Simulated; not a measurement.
# OsF2, a composed functional: a self-consistent calculation at fixed positions

Program: an electronic-structure code (development build), plane waves with its own PAW datasets. The cell is a known structure type with other elements put in, then strained and with its atoms displaced. It was generated, and needn't be a real material.

## Input

Lengths are in Å, energies in eV and positions fractional. Keys for the starting density, mixing and convergence are left out.

```yaml
crystal:
  lattice:
    - [-0.077652, 2.522367, 2.530195]
    - [2.559014, -0.077388, 2.529931]
    - [2.505004, 2.468092, -0.023377]
  atoms:
    - { symbol: Os, position: [0.990487, 0.952159, 0.074508] }
    - { symbol: F, position: [0.183134, 0.200742, 0.323866] }
    - { symbol: F, position: [0.706453, 0.79109, 0.765434] }
kpoints:
  mp_grid: { grid: [4, 4, 4], shift: [0, 0, 0] }
magnetization:
  spin_polarized: false
scf:
  occupations: { method: fermi_dirac }
hamiltonian:
  pseudopotentials: { kind: paw }
  xc: { exchange: pbesol, correlation: pbesol, exx: { coeff: 0.139 } }
basis:
  ecutwfc: 420
```

## Result

The hybrid ran on the mesh above. Its free energy and density were then corrected to a 6×6×6 mesh, by adding the change that a PBEsol run showed between the two meshes.

- Free energy: -12867.5948 eV per cell, -4289.1983 eV per atom (its zero depends on the PAW datasets)
- Valence electrons: 30
- k-points at the start of the run: 36
- Spin: not polarised

Electrons near each atom are the smooth valence density's integral over a sphere (radii in Å: Os 1.40, F 0.96). The spheres may overlap, only waves up to 11 Å⁻¹ are summed, and the values aren't ionic charges.

| Atom | Electrons |
|---|---|
| Os 1 | 14.83 |
| F 2 | 6.77 |
| F 3 | 6.77 |

Long-wave Fourier components of the smooth valence density, as its integral over the cell times exp(-iG·r), in electrons:

| h k l | d, Å | Re | Im |
|---|---|---|---|
| 1 0 0 | 2.993 | 9.74 | 0.81 |
| 0 1 0 | 2.993 | 11.5 | 2.71 |
| 0 0 1 | 2.910 | 6.04 | -3.46 |
| 1 1 1 | 2.874 | 6.88 | -1.13 |
| 0 1 1 | 2.568 | -1.80 | 1.13 |
| 1 1 0 | 2.542 | -1.35 | -0.64 |
| 1 0 1 | 2.531 | -2.75 | -3.62 |
| 1 -1 0 | 1.851 | 10.9 | 1.20 |
| 1 0 -1 | 1.815 | 9.29 | 6.18 |
| 0 1 -1 | 1.802 | 8.90 | 4.74 |
| 1 2 1 | 1.798 | 10.3 | 1.55 |
| 2 1 1 | 1.785 | 10.2 | 2.64 |
| 1 1 2 | 1.758 | 10.1 | -3.53 |
| 1 -1 -1 | 1.570 | 3.08 | 0.77 |

This state isn't known to be the ground state.
